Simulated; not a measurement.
# ZnLa, PBEsol: a self-consistent calculation at fixed positions

Program: an electronic-structure code (development build), plane waves with its own PAW datasets. The cell is a known structure type with other elements put in, at an estimated volume. It was generated, and needn't be a real material.

## Input

Lengths are in Å, energies in eV and positions fractional. Keys for the starting density, mixing and convergence are left out.

```yaml
crystal:
  lattice:
    - [3.573673, 0.0, 0.0]
    - [0.0, 3.573673, 0.0]
    - [0.0, 0.0, 3.573673]
  atoms:
    - { symbol: Zn, position: [0.0, 0.0, 0.0] }
    - { symbol: La, position: [0.5, 0.5, 0.5] }
kpoints:
  mp_grid: { grid: [5, 5, 5], shift: [0.5, 0.5, 0.5] }
magnetization:
  spin_polarized: false
scf:
  occupations: { method: fermi_dirac }
  lower_state_search: "off"
hamiltonian:
  pseudopotentials: { kind: paw }
  xc: pbesol
basis:
  ecutwfc: 420
```

## Result

- Free energy: -9442.6517 eV per cell, -4721.3258 eV per atom (its zero depends on the PAW datasets)
- Energy extrapolated to zero smearing: -9442.6125 eV per cell
- Valence electrons: 23
- k-points at the start of the run: 10
- Spin: not polarised

Electrons near each atom are the smooth valence density's integral over a sphere (radii in Å: Zn 1.40, La 1.40). The spheres may overlap, only waves up to 11 Å⁻¹ are summed, and the values aren't ionic charges.

| Atom | Electrons |
|---|---|
| Zn 1 | 11.32 |
| La 2 | 8.41 |

Long-wave Fourier components of the smooth valence density, as its integral over the cell times exp(-iG·r), in electrons:

| h k l | d, Å | Re | Im |
|---|---|---|---|
| 0 0 1 | 3.574 | 4.03 | 0.00 |
| 0 1 0 | 3.574 | 4.03 | 0.00 |
| 1 0 0 | 3.574 | 4.03 | 0.00 |
| 0 1 1 | 2.527 | 10.4 | 0.00 |
| 0 1 -1 | 2.527 | 10.4 | 0.00 |
| 1 0 1 | 2.527 | 10.4 | 0.00 |
| 1 0 -1 | 2.527 | 10.4 | 0.00 |
| 1 1 0 | 2.527 | 10.4 | 0.00 |
| 1 -1 0 | 2.527 | 10.4 | 0.00 |
| 1 1 1 | 2.063 | 4.85 | 0.00 |
| 1 1 -1 | 2.063 | 4.85 | 0.00 |
| 1 -1 1 | 2.063 | 4.85 | 0.00 |
| 1 -1 -1 | 2.063 | 4.85 | 0.00 |
| 0 0 2 | 1.787 | 6.59 | 0.00 |

This state isn't known to be the ground state.
